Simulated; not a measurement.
# Na4O8Ga4, revPBE: a self-consistent calculation at fixed positions

Program: an electronic-structure code (development build), plane waves with its own PAW datasets. The cell is disordered. It was generated, and needn't be a real material.

## Input

Lengths are in Å, energies in eV and positions fractional. Keys for the starting density, mixing and convergence are left out.

```yaml
crystal:
  lattice:
    - [6.888813, -0.007534, -1.120006]
    - [-0.921153, 6.310141, -0.374487]
    - [0.619188, -0.195399, 5.256912]
  atoms:
    - { symbol: Na, position: [0.135117, 0.993765, 0.436806] }
    - { symbol: Na, position: [0.346612, 0.210673, 0.002393] }
    - { symbol: Na, position: [0.413091, 0.752591, 0.114255] }
    - { symbol: Na, position: [0.074582, 0.464944, 0.338077] }
    - { symbol: O, position: [0.355722, 0.329843, 0.528343] }
    - { symbol: O, position: [0.002066, 0.620495, 0.939183] }
    - { symbol: O, position: [0.872312, 0.81724, 0.106361] }
    - { symbol: O, position: [0.696651, 0.767235, 0.832744] }
    - { symbol: O, position: [0.017456, 0.916179, 0.856271] }
    - { symbol: O, position: [0.501205, 0.519475, 0.75875] }
    - { symbol: O, position: [0.231671, 0.722049, 0.697725] }
    - { symbol: O, position: [0.687471, 0.137954, 0.023961] }
    - { symbol: Ga, position: [0.674521, 0.501246, 0.316373] }
    - { symbol: Ga, position: [0.733696, 0.897717, 0.462478] }
    - { symbol: Ga, position: [0.984364, 0.283711, 0.797948] }
    - { symbol: Ga, position: [0.633273, 0.240954, 0.644894] }
kpoints:
  mp_grid: { grid: [3, 3, 4], shift: [0.0, 0.5, 0.5] }
magnetization:
  spin_polarized: false
scf:
  occupations: { method: fermi_dirac }
  lower_state_search: "off"
hamiltonian:
  pseudopotentials: { kind: paw }
  xc: revpbe
basis:
  ecutwfc: 420
```

## Result

- Free energy: -25630.0113 eV per cell, -1601.8757 eV per atom (its zero depends on the PAW datasets)
- Energy extrapolated to zero smearing: -25629.8817 eV per cell
- Valence electrons: 136
- k-points at the start of the run: 18
- Spin: not polarised

Electrons near each atom are the smooth valence density's integral over a sphere (radii in Å: Na 1.40, O 0.95, Ga 1.40). The spheres may overlap, only waves up to 11 Å⁻¹ are summed, and the values aren't ionic charges.

| Atom | Electrons |
|---|---|
| Na 1 | 8.35 |
| Na 2 | 8.29 |
| Na 3 | 8.30 |
| Na 4 | 8.32 |
| O 5 | 5.47 |
| O 6 | 5.36 |
| O 7 | 5.38 |
| O 8 | 5.35 |
| O 9 | 5.32 |
| O 10 | 5.39 |
| O 11 | 5.32 |
| O 12 | 5.42 |
| Ga 13 | 11.77 |
| Ga 14 | 11.94 |
| Ga 15 | 11.84 |
| Ga 16 | 12.11 |

Long-wave Fourier components of the smooth valence density, as the integral over the cell of the density times exp(-iG·r), in electrons:

| h k l | d, Å | Re | Im |
|---|---|---|---|
| 1 0 0 | 6.904 | 0.90 | 15.4 |
| 0 1 0 | 6.286 | -3.78 | -2.81 |
| 0 0 1 | 5.255 | -2.72 | 10.5 |
| 1 -1 0 | 5.010 | 8.86 | -1.54 |
| 1 1 0 | 4.355 | 3.18 | 7.61 |
| 1 0 -1 | 4.307 | 2.61 | -8.42 |
| 0 1 -1 | 4.289 | -12.0 | 2.60 |
| 1 0 1 | 4.066 | 4.89 | -1.86 |
| 0 1 1 | 3.815 | 13.3 | 9.47 |
| 1 -1 1 | 3.722 | -9.72 | -3.71 |
| 1 1 -1 | 3.569 | 0.69 | -13.6 |
| 1 -1 -1 | 3.537 | -0.81 | 5.49 |
| 2 0 0 | 3.452 | -1.75 | -17.0 |
| 2 -1 0 | 3.222 | -9.14 | 9.68 |

This state isn't known to be the ground state.
